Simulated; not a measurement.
# NiSn3Al4, r2SCAN: a self-consistent calculation at fixed positions

Program: an electronic-structure code (development build), plane waves with its own PAW datasets. The cell is a known structure type with other elements put in, at an estimated volume. It was generated, and needn't be a real material.

## Input

Lengths are in Å, energies in eV and positions fractional. Keys for the starting density, mixing and convergence are left out.

```yaml
crystal:
  lattice:
    - [0.0, 5.440381, 0.0]
    - [5.440381, 0.0, 0.0]
    - [2.720191, 2.720191, -5.456408]
  atoms:
    - { symbol: Ni, position: [0.0, 0.0, 0.0] }
    - { symbol: Sn, position: [0.5, 0.5, 0.0] }
    - { symbol: Al, position: [0.6386, 0.1242, 0.2372] }
    - { symbol: Al, position: [0.8758, 0.8758, 0.7628] }
    - { symbol: Al, position: [0.1242, 0.6386, 0.2372] }
    - { symbol: Al, position: [0.3614, 0.3614, 0.7628] }
    - { symbol: Sn, position: [0.25, 0.75, 0.5] }
    - { symbol: Sn, position: [0.75, 0.25, 0.5] }
kpoints:
  mp_grid: { grid: [4, 4, 4], shift: [0.0, 0.0, 0.5] }
magnetization:
  spin_polarized: false
scf:
  occupations: { method: fermi_dirac }
  lower_state_search: "off"
hamiltonian:
  pseudopotentials: { kind: paw }
  xc: r2scan
basis:
  ecutwfc: 500
```

## Result

- Free energy: -26114.9390 eV per cell, -3264.3674 eV per atom (its zero depends on the PAW datasets)
- Energy extrapolated to zero smearing: -26114.8940 eV per cell
- Valence electrons: 72
- k-points at the start of the run: 11
- Spin: not polarised

Electrons near each atom are the smooth valence density's integral over a sphere (radii in Å: Ni 1.38, Sn 1.40, Al 1.40). The spheres may overlap, only waves up to 11 Å⁻¹ are summed, and the values aren't ionic charges.

| Atom | Electrons |
|---|---|
| Ni 1 | 17.86 |
| Sn 2 | 12.88 |
| Al 3 | 2.62 |
| Al 4 | 2.62 |
| Al 5 | 2.62 |
| Al 6 | 2.62 |
| Sn 7 | 12.75 |
| Sn 8 | 12.75 |

Long-wave Fourier components of the smooth valence density, as its integral over the cell times exp(-iG·r), in electrons:

| h k l | d, Å | Re | Im |
|---|---|---|---|
| 0 0 1 | 5.456 | 5.41 | 0.00 |
| 0 1 0 | 4.869 | 5.16 | 0.00 |
| 1 0 0 | 4.869 | 5.16 | 0.00 |
| 0 1 1 | 4.869 | 5.16 | 0.00 |
| 1 0 1 | 4.869 | 5.16 | 0.00 |
| 1 1 1 | 3.847 | 5.30 | 0.00 |
| 1 -1 0 | 3.847 | 5.30 | 0.00 |
| 1 1 0 | 3.144 | 39.5 | 2.45 |
| 1 1 2 | 3.144 | 39.5 | -2.45 |
| 1 -1 1 | 3.144 | 39.5 | 2.45 |
| 1 -1 -1 | 3.144 | 39.5 | -2.45 |
| 0 1 2 | 3.024 | 5.38 | 0.00 |
| 0 1 -1 | 3.024 | 5.38 | 0.00 |
| 1 0 2 | 3.024 | 5.38 | 0.00 |

This state isn't known to be the ground state.
